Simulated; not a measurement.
# Y2Pb4Cu2, r2SCAN: a self-consistent calculation at fixed positions

Program: an electronic-structure code (development build), plane waves with its own PAW datasets. The cell is a known structure type with other elements put in, at an estimated volume. It was generated, and needn't be a real material.

## Input

Lengths are in Å, energies in eV and positions fractional. Keys for the starting density, mixing and convergence are left out.

```yaml
crystal:
  lattice:
    - [2.167766, 3.754676, 0.0]
    - [-2.167766, 3.754676, 0.0]
    - [0.0, 0.0, 13.970688]
  atoms:
    - { symbol: "Y", position: [0.0, 0.0, 0.0] }
    - { symbol: "Y", position: [0.0, 0.0, 0.5] }
    - { symbol: Pb, position: [0.3333, 0.3334, 0.0905] }
    - { symbol: Pb, position: [0.6666, 0.6667, 0.5905] }
    - { symbol: Pb, position: [0.3333, 0.3334, 0.4095] }
    - { symbol: Pb, position: [0.6667, 0.6667, 0.9095] }
    - { symbol: Cu, position: [0.3333, 0.3334, 0.25] }
    - { symbol: Cu, position: [0.6666, 0.6667, 0.75] }
kpoints:
  mp_grid: { grid: [5, 5, 2], shift: [0.0, 0.0, 0.5] }
magnetization:
  spin_polarized: false
scf:
  occupations: { method: fermi_dirac, width: 0.1035 }
  lower_state_search: "off"
hamiltonian:
  pseudopotentials: { kind: paw }
  xc: r2scan
basis:
  ecutwfc: 500
```

## Result

- Free energy: -68656.5362 eV per cell, -8582.0670 eV per atom (its zero depends on the PAW datasets)
- Energy extrapolated to zero smearing: -68656.4338 eV per cell
- Valence electrons: 116
- k-points at the start of the run: 25
- Spin: not polarised

Electrons near each atom are the smooth valence density's integral over a sphere (radii in Å: Y 1.40, Pb 1.40, Cu 1.40). The spheres may overlap, only waves up to 11 Å⁻¹ are summed, and the values aren't ionic charges.

| Atom | Electrons |
|---|---|
| Y 1 | 9.26 |
| Y 2 | 9.26 |
| Pb 3 | 12.48 |
| Pb 4 | 12.48 |
| Pb 5 | 12.48 |
| Pb 6 | 12.48 |
| Cu 7 | 18.81 |
| Cu 8 | 18.81 |

Long-wave Fourier components of the smooth valence density, as its integral over the cell times exp(-iG·r), in electrons:

| h k l | d, Å | Re | Im |
|---|---|---|---|
| 0 0 2 | 6.985 | 3.21 | 0.00 |
| 0 1 0 | 3.755 | -21.2 | 0.01 |
| 1 0 0 | 3.755 | -21.2 | -0.01 |
| 1 1 0 | 3.755 | -21.2 | 0.00 |
| 0 1 1 | 3.626 | -43.7 | 0.01 |
| 0 1 -1 | 3.626 | 43.7 | -0.01 |
| 1 0 1 | 3.626 | -43.7 | -0.01 |
| 1 0 -1 | 3.626 | 43.8 | 0.01 |
| 1 1 1 | 3.626 | 43.8 | 0.00 |
| 1 1 -1 | 3.626 | -43.8 | 0.01 |
| 0 0 4 | 3.493 | 21.3 | 0.00 |
| 0 1 2 | 3.307 | 19.8 | 0.00 |
| 0 1 -2 | 3.307 | 19.8 | 0.00 |
| 1 0 2 | 3.307 | 19.8 | 0.01 |

This state isn't known to be the ground state.
